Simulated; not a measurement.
# Br2P6Rb2Sb2, PBE: a self-consistent calculation at fixed positions

Program: an electronic-structure code (development build), plane waves with its own PAW datasets. The cell is a known structure type with other elements put in, then strained and with its atoms displaced. It was generated, and needn't be a real material.

## Input

Lengths are in Å, energies in eV and positions fractional. Keys for the starting density, mixing and convergence are left out.

```yaml
crystal:
  lattice:
    - [7.780312, 0.051991, -0.02477]
    - [-1.031063, 4.319781, 0.062592]
    - [-3.105896, -2.323818, 8.115679]
  atoms:
    - { symbol: Br, position: [0.766114, 0.442229, 0.063297] }
    - { symbol: Br, position: [0.224183, 0.564111, 0.917729] }
    - { symbol: P, position: [0.440956, 0.403008, 0.323517] }
    - { symbol: P, position: [0.56891, 0.605846, 0.683439] }
    - { symbol: Rb, position: [0.682974, 0.00148, 0.335219] }
    - { symbol: Rb, position: [0.316231, 0.001361, 0.657408] }
    - { symbol: Sb, position: [0.160592, 0.291063, 0.207478] }
    - { symbol: Sb, position: [0.84213, 0.719332, 0.800719] }
    - { symbol: P, position: [0.133275, 0.300548, 0.412544] }
    - { symbol: P, position: [0.876345, 0.69237, 0.582515] }
    - { symbol: P, position: [0.238705, 0.73332, 0.303808] }
    - { symbol: P, position: [0.770514, 0.237049, 0.702032] }
kpoints:
  mp_grid: { grid: [3, 4, 3], shift: [0.0, 0.5, 0.5] }
magnetization:
  spin_polarized: false
scf:
  occupations: { method: fermi_dirac, width: 0.0297 }
  lower_state_search: "off"
hamiltonian:
  pseudopotentials: { kind: paw }
  xc: pbe
basis:
  ecutwfc: 420
```

## Result

- Free energy: -29580.8738 eV per cell, -2465.0728 eV per atom (its zero depends on the PAW datasets)
- Energy extrapolated to zero smearing: -29580.8668 eV per cell
- Valence electrons: 92
- k-points at the start of the run: 18
- Spin: not polarised

Electrons near each atom are the smooth valence density's integral over a sphere (radii in Å: Br 1.40, P 1.39, Rb 1.40, Sb 1.40). The spheres may overlap, only waves up to 11 Å⁻¹ are summed, and the values aren't ionic charges.

| Atom | Electrons |
|---|---|
| Br 1 | 6.07 |
| Br 2 | 6.07 |
| P 3 | 5.15 |
| P 4 | 5.24 |
| Rb 5 | 7.59 |
| Rb 6 | 7.61 |
| Sb 7 | 14.85 |
| Sb 8 | 14.50 |
| P 9 | 5.25 |
| P 10 | 4.85 |
| P 11 | 5.53 |
| P 12 | 4.98 |

Long-wave Fourier components of the smooth valence density, as its integral over the cell times exp(-iG·r), in electrons:

| h k l | d, Å | Re | Im |
|---|---|---|---|
| 0 0 1 | 8.137 | -3.13 | 0.31 |
| 1 0 0 | 6.944 | 8.67 | -0.08 |
| 1 0 -1 | 6.796 | 24.9 | 0.67 |
| 1 0 1 | 4.471 | -9.43 | 1.63 |
| 1 0 -2 | 4.353 | 1.32 | 0.17 |
| 1 -1 0 | 4.186 | 8.97 | 0.68 |
| 0 1 -1 | 4.185 | 11.4 | -0.09 |
| 0 1 0 | 4.178 | -8.58 | 0.28 |
| 0 0 2 | 4.068 | -23.1 | 1.74 |
| 2 0 -1 | 3.788 | 18.8 | -0.22 |
| 1 -1 1 | 3.751 | 20.7 | -0.52 |
| 1 -1 -1 | 3.694 | -19.5 | -0.36 |
| 2 0 0 | 3.472 | -23.6 | -0.28 |
| 1 1 -1 | 3.438 | -1.57 | -0.20 |

This state isn't known to be the ground state.
